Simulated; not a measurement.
# VTe, PBE: a self-consistent calculation at fixed positions

Program: an electronic-structure code (development build), plane waves with its own PAW datasets. The cell is a known structure type with other elements put in, at an estimated volume. It was generated, and needn't be a real material.

## Input

Lengths are in Å, energies in eV and positions fractional. Keys for the starting density, mixing and convergence are left out.

```yaml
crystal:
  lattice:
    - [0.0, 2.96089874, 2.96089874]
    - [2.96089874, 0.0, 2.96089874]
    - [2.96089874, 2.96089874, 0.0]
  atoms:
    - { symbol: V, position: [0.0, 0.0, 0.0], spin: 3.0 }
    - { symbol: Te, position: [0.5, 0.5, 0.5] }
kpoints:
  mp_grid: { grid: [5, 5, 5], shift: [0.0, 0.0, 0.0] }
magnetization:
  spin_polarized: true
scf:
  occupations: { method: fermi_dirac, width: 0.0781 }
hamiltonian:
  pseudopotentials: { kind: paw }
  xc: pbe
basis:
  ecutwfc: 420
```

## Result

- Free energy: -9892.2642 eV per cell, -4946.1321 eV per atom (its zero depends on the PAW datasets)
- Energy extrapolated to zero smearing: -9892.2449 eV per cell
- Valence electrons: 29
- k-points at the start of the run: 10
- Spin: collinear
- Total spin moment of the cell: about 3.0 μB

Electrons near each atom are the smooth valence density's integral over a sphere (radii in Å: V 1.40, Te 1.40). The spheres may overlap, only waves up to 11 Å⁻¹ are summed, and the values aren't ionic charges. The spin moments are the program's own, from other spheres that don't overlap.

| Atom | Electrons | Spin moment, μB |
|---|---|---|
| V 1 | 11.75 | 2.74 |
| Te 2 | 14.17 | -0.10 |

Long-wave Fourier components of the smooth valence density, as the integral over the cell of the density times exp(-iG·r), in electrons:

| h k l | d, Å | Re | Im |
|---|---|---|---|
| 0 0 1 | 3.419 | -1.37 | 0.00 |
| 0 1 0 | 3.419 | -1.37 | 0.00 |
| 1 0 0 | 3.419 | -1.37 | 0.00 |
| 1 1 1 | 3.419 | -1.37 | 0.00 |
| 0 1 1 | 2.961 | 17.5 | 0.00 |
| 1 0 1 | 2.961 | 17.5 | 0.00 |
| 1 1 0 | 2.961 | 17.5 | 0.00 |
| 1 2 1 | 2.094 | 12.5 | 0.00 |
| 2 1 1 | 2.094 | 12.5 | 0.00 |
| 0 1 -1 | 2.094 | 12.5 | 0.00 |
| 1 0 -1 | 2.094 | 12.5 | 0.00 |
| 1 1 2 | 2.094 | 12.5 | 0.00 |
| 1 -1 0 | 2.094 | 12.5 | 0.00 |
| 0 0 2 | 1.710 | 9.51 | 0.00 |

This state isn't known to be the ground state.
